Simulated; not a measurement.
# S4Nb2Na2, HSE06: a self-consistent calculation at fixed positions

Program: an electronic-structure code (development build), plane waves with its own PAW datasets. The cell is strained, with displaced atoms. It was generated, and needn't be a real material.

## Input

Lengths are in Å, energies in eV and positions fractional. Keys for the starting density, mixing and convergence are left out.

```yaml
crystal:
  lattice:
    - [1.646243, 2.815036, -0.035331]
    - [-1.591847, 2.783631, 0.017146]
    - [-0.226371, -0.045288, 14.24699]
  atoms:
    - { symbol: S, position: [0.388475, 0.327094, 0.143988] }
    - { symbol: S, position: [0.584516, 0.73762, 0.649912] }
    - { symbol: S, position: [0.393354, 0.324531, 0.354162] }
    - { symbol: S, position: [0.641572, 0.731409, 0.847249] }
    - { symbol: Nb, position: [0.015693, 0.954882, 0.248243] }
    - { symbol: Nb, position: [0.96067, 0.100409, 0.761344] }
    - { symbol: Na, position: [0.083074, 0.972602, 0.987301] }
    - { symbol: Na, position: [0.968184, 0.00304, 0.50729] }
kpoints:
  mp_grid: { grid: [4, 4, 1], shift: [0, 0, 0] }
magnetization:
  spin_polarized: false
scf:
  occupations: { method: fermi_dirac }
hamiltonian:
  pseudopotentials: { kind: paw }
  xc: hse06
basis:
  ecutwfc: 420
```

## Result

The hybrid ran on the mesh above. Its free energy and density were then corrected to a 6×6×2 mesh, by adding the change that a PBE run showed between the two meshes.

- Free energy: -15699.7958 eV per cell, -1962.4745 eV per atom (its zero depends on the PAW datasets)
- Valence electrons: 68
- k-points at the start of the run: 10
- Spin: not polarised

Electrons near each atom are the smooth valence density's integral over a sphere (radii in Å: S 1.32, Nb 1.40, Na 1.40). The spheres may overlap, only waves up to 11 Å⁻¹ are summed, and the values aren't ionic charges.

| Atom | Electrons |
|---|---|
| S 1 | 5.73 |
| S 2 | 5.65 |
| S 3 | 5.71 |
| S 4 | 6.11 |
| Nb 5 | 11.86 |
| Nb 6 | 12.14 |
| Na 7 | 8.41 |
| Na 8 | 8.39 |

Long-wave Fourier components of the smooth valence density, as the integral over the cell of the density times exp(-iG·r), in electrons:

| h k l | d, Å | Re | Im |
|---|---|---|---|
| 0 0 1 | 14.241 | 0.99 | 1.33 |
| 0 0 2 | 7.121 | -12.2 | 1.83 |
| 0 0 3 | 4.747 | -2.53 | 2.06 |
| 0 0 4 | 3.560 | 17.9 | -1.29 |
| 0 0 5 | 2.848 | 2.34 | 3.53 |
| 1 0 0 | 2.825 | 17.2 | -0.95 |
| 1 1 0 | 2.799 | 20.8 | -1.50 |
| 1 0 -1 | 2.788 | 6.83 | -4.71 |
| 0 1 0 | 2.779 | 21.3 | -0.43 |
| 1 0 1 | 2.755 | -6.44 | -3.44 |
| 1 1 -1 | 2.749 | -10.2 | -2.34 |
| 1 1 1 | 2.743 | 9.77 | -4.16 |
| 0 1 1 | 2.740 | -1.34 | 2.12 |
| 0 1 -1 | 2.715 | 1.72 | -0.19 |

This state isn't known to be the ground state.
